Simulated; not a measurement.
# Ho4In2Ge4, PBE: a self-consistent calculation at fixed positions

Program: an electronic-structure code (development build), plane waves with its own PAW datasets. The cell matches entry 4000653 of the Crystallography Open Database, at 1.026 times its volume per atom.

## Input

Lengths are in Å, energies in eV and positions fractional. Keys for the starting density, mixing and convergence are left out.

```yaml
crystal:
  lattice:
    - [7.309137, 0.0, 0.0]
    - [0.0, 7.309137, 0.0]
    - [0.0, 0.0, 4.190469]
  atoms:
    - { symbol: Ho, position: [0.17773, 0.67773, 0.5] }
    - { symbol: Ho, position: [0.32227, 0.17773, 0.5] }
    - { symbol: Ho, position: [0.82227, 0.32227, 0.5] }
    - { symbol: Ho, position: [0.67773, 0.82227, 0.5] }
    - { symbol: In, position: [0.0, 0.0, 0.0] }
    - { symbol: In, position: [0.5, 0.5, 0.0] }
    - { symbol: Ge, position: [0.37749, 0.87749, 0.0] }
    - { symbol: Ge, position: [0.12251, 0.37749, 0.0] }
    - { symbol: Ge, position: [0.62251, 0.12251, 0.0] }
    - { symbol: Ge, position: [0.87749, 0.62251, 0.0] }
kpoints:
  mp_grid: { grid: [3, 3, 4], shift: [0.5, 0.5, 0.5] }
magnetization:
  spin_polarized: false
scf:
  occupations: { method: fermi_dirac }
  lower_state_search: "off"
hamiltonian:
  pseudopotentials: { kind: paw }
  xc: pbe
basis:
  ecutwfc: 420
```

## Result

- Free energy: -73650.4255 eV per cell, -7365.0425 eV per atom (its zero depends on the PAW datasets)
- Energy extrapolated to zero smearing: -73649.0625 eV per cell
- Valence electrons: 166
- k-points at the start of the run: 6
- Spin: not polarised

Electrons near each atom are the smooth valence density's integral over a sphere (radii in Å: Ho 1.40, In 1.40, Ge 1.40). The spheres may overlap, only waves up to 11 Å⁻¹ are summed, and the values aren't ionic charges.

| Atom | Electrons |
|---|---|
| Ho 1 | 18.99 |
| Ho 2 | 18.99 |
| Ho 3 | 18.99 |
| Ho 4 | 18.99 |
| In 5 | 11.44 |
| In 6 | 11.44 |
| Ge 7 | 13.12 |
| Ge 8 | 13.12 |
| Ge 9 | 13.12 |
| Ge 10 | 13.12 |

Long-wave Fourier components of the smooth valence density, as its integral over the cell times exp(-iG·r), in electrons:

| h k l | d, Å | Re | Im |
|---|---|---|---|
| 1 1 0 | 5.168 | -17.6 | 0.00 |
| 1 -1 0 | 5.168 | -17.6 | 0.00 |
| 0 0 1 | 4.191 | -0.91 | 0.00 |
| 0 2 0 | 3.655 | -18.6 | 0.00 |
| 2 0 0 | 3.655 | -18.6 | 0.00 |
| 1 2 0 | 3.269 | -12.2 | 0.00 |
| 1 -2 0 | 3.269 | 12.2 | 0.00 |
| 2 1 0 | 3.269 | 12.2 | 0.00 |
| 2 -1 0 | 3.269 | -12.2 | 0.00 |
| 1 1 1 | 3.255 | 6.30 | 0.00 |
| 1 1 -1 | 3.255 | 6.30 | 0.00 |
| 1 -1 1 | 3.255 | 6.30 | 0.00 |
| 1 -1 -1 | 3.255 | 6.30 | 0.00 |
| 0 2 1 | 2.754 | 46.4 | 0.00 |

This state isn't known to be the ground state.
